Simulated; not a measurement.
# Pr3O6Zn3, r2SCAN: a self-consistent calculation at fixed positions

Program: an electronic-structure code (development build), plane waves with its own PAW datasets. The cell is a known structure type with other elements put in, then strained and with its atoms displaced. It was generated, and needn't be a real material.

## Input

Lengths are in Å, energies in eV and positions fractional. Keys for the starting density, mixing and convergence are left out.

```yaml
crystal:
  lattice:
    - [5.714975, 0.139758, -0.001087]
    - [-2.736453, 4.784163, 0.005073]
    - [-0.001243, 0.005983, 6.289941]
  atoms:
    - { symbol: Pr, position: [0.326688, 0.033094, 0.343727] }
    - { symbol: Pr, position: [0.980951, 0.318535, 0.657098] }
    - { symbol: Pr, position: [0.654281, 0.660796, 0.006029] }
    - { symbol: O, position: [0.702816, 0.140389, 0.05778] }
    - { symbol: O, position: [0.8661, 0.545314, 0.364851] }
    - { symbol: O, position: [0.396496, 0.269387, 0.716729] }
    - { symbol: O, position: [0.134788, 0.700561, 0.976593] }
    - { symbol: O, position: [0.6143, 0.900355, 0.615541] }
    - { symbol: O, position: [0.341328, 0.43973, 0.282932] }
    - { symbol: Zn, position: [0.388005, 0.984842, 0.828679] }
    - { symbol: Zn, position: [0.044567, 0.438072, 0.150452] }
    - { symbol: Zn, position: [0.608664, 0.584195, 0.511426] }
kpoints:
  mp_grid: { grid: [4, 4, 3], shift: [0.0, 0.0, 0.5] }
magnetization:
  spin_polarized: false
scf:
  occupations: { method: gaussian, width: 0.2701 }
  lower_state_search: standard
hamiltonian:
  pseudopotentials: { kind: paw }
  xc: r2scan
basis:
  ecutwfc: 500
```

## Result

- Free energy: -34238.3134 eV per cell, -2853.1928 eV per atom (its zero depends on the PAW datasets)
- Energy extrapolated to zero smearing: -34237.7512 eV per cell
- Valence electrons: 111
- k-points at the start of the run: 26
- Spin: not polarised

Electrons near each atom are the smooth valence density's integral over a sphere (radii in Å: Pr 1.40, O 0.95, Zn 1.40). The spheres may overlap, only waves up to 11 Å⁻¹ are summed, and the values aren't ionic charges.

| Atom | Electrons |
|---|---|
| Pr 1 | 10.51 |
| Pr 2 | 10.50 |
| Pr 3 | 10.45 |
| O 4 | 5.67 |
| O 5 | 5.75 |
| O 6 | 5.81 |
| O 7 | 5.86 |
| O 8 | 5.75 |
| O 9 | 5.80 |
| Zn 10 | 12.66 |
| Zn 11 | 12.85 |
| Zn 12 | 12.37 |

Long-wave Fourier components of the smooth valence density, as its integral over the cell times exp(-iG·r), in electrons:

| h k l | d, Å | Re | Im |
|---|---|---|---|
| 0 0 1 | 6.290 | 0.14 | -0.50 |
| 1 0 0 | 5.030 | -12.0 | -1.48 |
| 0 1 0 | 4.850 | -12.5 | -1.94 |
| 1 -1 0 | 4.818 | -9.74 | -2.21 |
| 1 0 1 | 3.930 | 5.13 | -13.8 |
| 1 0 -1 | 3.927 | 8.23 | 6.61 |
| 0 1 1 | 3.844 | 4.46 | 19.1 |
| 0 1 -1 | 3.837 | 3.21 | -11.3 |
| 1 -1 -1 | 3.827 | -13.9 | 3.15 |
| 1 -1 1 | 3.822 | -15.8 | 1.68 |
| 0 0 2 | 3.145 | 1.81 | -4.47 |
| 1 1 0 | 2.875 | -23.0 | -14.9 |
| 2 -1 0 | 2.855 | -27.4 | 18.5 |
| 1 -2 0 | 2.756 | -19.5 | -14.5 |

This state isn't known to be the ground state.
